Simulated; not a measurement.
# Ga8H8Ge8Ca8, PBE: a self-consistent calculation at fixed positions

Program: an electronic-structure code (development build), plane waves with its own PAW datasets. The cell is disordered. It was generated, and needn't be a real material.

## Input

Lengths are in Å, energies in eV and positions fractional. Keys for the starting density, mixing and convergence are left out.

```yaml
crystal:
  lattice:
    - [10.221474, 0.972374, -0.656019]
    - [0.45208, 10.062817, 1.598393]
    - [-0.31122, -0.699339, 6.233687]
  atoms:
    - { symbol: Ga, position: [0.325109, 0.080012, 0.027682] }
    - { symbol: Ga, position: [0.715052, 0.618803, 0.799826] }
    - { symbol: Ga, position: [0.240679, 0.62287, 0.834325] }
    - { symbol: Ga, position: [0.134403, 0.395683, 0.633244] }
    - { symbol: Ga, position: [0.847094, 0.179383, 0.666945] }
    - { symbol: Ga, position: [0.779108, 0.157331, 0.058881] }
    - { symbol: Ga, position: [0.026065, 0.50804, 0.95682] }
    - { symbol: Ga, position: [0.519495, 0.738578, 0.00952] }
    - { symbol: H, position: [0.939393, 0.698723, 0.938426] }
    - { symbol: H, position: [0.266474, 0.22485, 0.724892] }
    - { symbol: H, position: [0.526816, 0.002943, 0.051859] }
    - { symbol: H, position: [0.486572, 0.428255, 0.566697] }
    - { symbol: H, position: [0.407425, 0.20134, 0.814645] }
    - { symbol: H, position: [0.458342, 0.618554, 0.267099] }
    - { symbol: H, position: [0.285363, 0.812452, 0.745508] }
    - { symbol: H, position: [0.976766, 0.830604, 0.249765] }
    - { symbol: Ge, position: [0.909432, 0.998732, 0.396402] }
    - { symbol: Ge, position: [0.026885, 0.764078, 0.588707] }
    - { symbol: Ge, position: [0.632428, 0.165989, 0.369738] }
    - { symbol: Ge, position: [0.653736, 0.905177, 0.309418] }
    - { symbol: Ge, position: [0.871456, 0.434098, 0.621394] }
    - { symbol: Ge, position: [0.628303, 0.501364, 0.415589] }
    - { symbol: Ge, position: [0.451916, 0.650321, 0.618423] }
    - { symbol: Ge, position: [0.086391, 0.822575, 0.98723] }
    - { symbol: Ca, position: [0.798171, 0.900057, 0.832222] }
    - { symbol: Ca, position: [0.482874, 0.991186, 0.661766] }
    - { symbol: Ca, position: [0.482142, 0.406612, 0.952591] }
    - { symbol: Ca, position: [0.209684, 0.602882, 0.318626] }
    - { symbol: Ca, position: [0.031354, 0.253977, 0.235118] }
    - { symbol: Ca, position: [0.351489, 0.279791, 0.380099] }
    - { symbol: Ca, position: [0.203393, 0.937745, 0.381578] }
    - { symbol: Ca, position: [0.8386, 0.650803, 0.260811] }
kpoints:
  mp_grid: { grid: [2, 2, 3], shift: [0.5, 0.5, 0.5] }
magnetization:
  spin_polarized: false
scf:
  occupations: { method: fermi_dirac }
  lower_state_search: "off"
hamiltonian:
  pseudopotentials: { kind: paw }
  xc: pbe
basis:
  ecutwfc: 420
```

## Result

- Free energy: -79282.5317 eV per cell, -2477.5791 eV per atom (its zero depends on the PAW datasets)
- Energy extrapolated to zero smearing: -79282.3154 eV per cell
- Valence electrons: 304
- k-points at the start of the run: 6
- Spin: not polarised

Electrons near each atom are the smooth valence density's integral over a sphere (radii in Å: Ga 1.40, H 0.66, Ge 1.40, Ca 1.40). The spheres may overlap, only waves up to 11 Å⁻¹ are summed, and the values aren't ionic charges.

| Atom | Electrons |
|---|---|
| Ga 1 | 11.78 |
| Ga 2 | 11.89 |
| Ga 3 | 11.95 |
| Ga 4 | 11.92 |
| Ga 5 | 11.94 |
| Ga 6 | 11.92 |
| Ga 7 | 11.95 |
| Ga 8 | 11.79 |
| H 9 | 0.60 |
| H 10 | 0.55 |
| H 11 | 0.57 |
| H 12 | 0.60 |
| H 13 | 0.59 |
| H 14 | 0.57 |
| H 15 | 0.56 |
| H 16 | 0.58 |
| Ge 17 | 12.87 |
| Ge 18 | 12.91 |
| Ge 19 | 12.81 |
| Ge 20 | 12.71 |
| Ge 21 | 12.91 |
| Ge 22 | 12.72 |
| Ge 23 | 12.82 |
| Ge 24 | 12.82 |
| Ca 25 | 8.48 |
| Ca 26 | 8.48 |
| Ca 27 | 8.37 |
| Ca 28 | 8.54 |
| Ca 29 | 8.42 |
| Ca 30 | 8.48 |
| Ca 31 | 8.47 |
| Ca 32 | 8.50 |

Long-wave Fourier components of the smooth valence density, as its integral over the cell times exp(-iG·r), in electrons:

| h k l | d, Å | Re | Im |
|---|---|---|---|
| 1 0 0 | 10.119 | 12.2 | 21.2 |
| 0 1 0 | 10.098 | -10.2 | 22.2 |
| 1 1 0 | 7.680 | 9.42 | 14.9 |
| 1 -1 0 | 6.713 | -14.2 | 14.3 |
| 0 0 1 | 6.221 | -16.2 | 8.85 |
| 1 0 -1 | 5.636 | -10.7 | -24.7 |
| 0 1 1 | 5.445 | -13.1 | -19.7 |
| 0 1 -1 | 5.160 | 21.5 | 47.8 |
| 2 0 0 | 5.059 | 3.06 | -6.38 |
| 0 2 0 | 5.049 | 7.73 | -23.9 |
| 1 0 1 | 5.017 | 5.27 | -6.09 |
| 1 1 -1 | 4.964 | -22.1 | -0.74 |
| 1 -1 -1 | 4.880 | 1.87 | 9.84 |
| 2 1 0 | 4.787 | 15.2 | 31.7 |

This state isn't known to be the ground state.
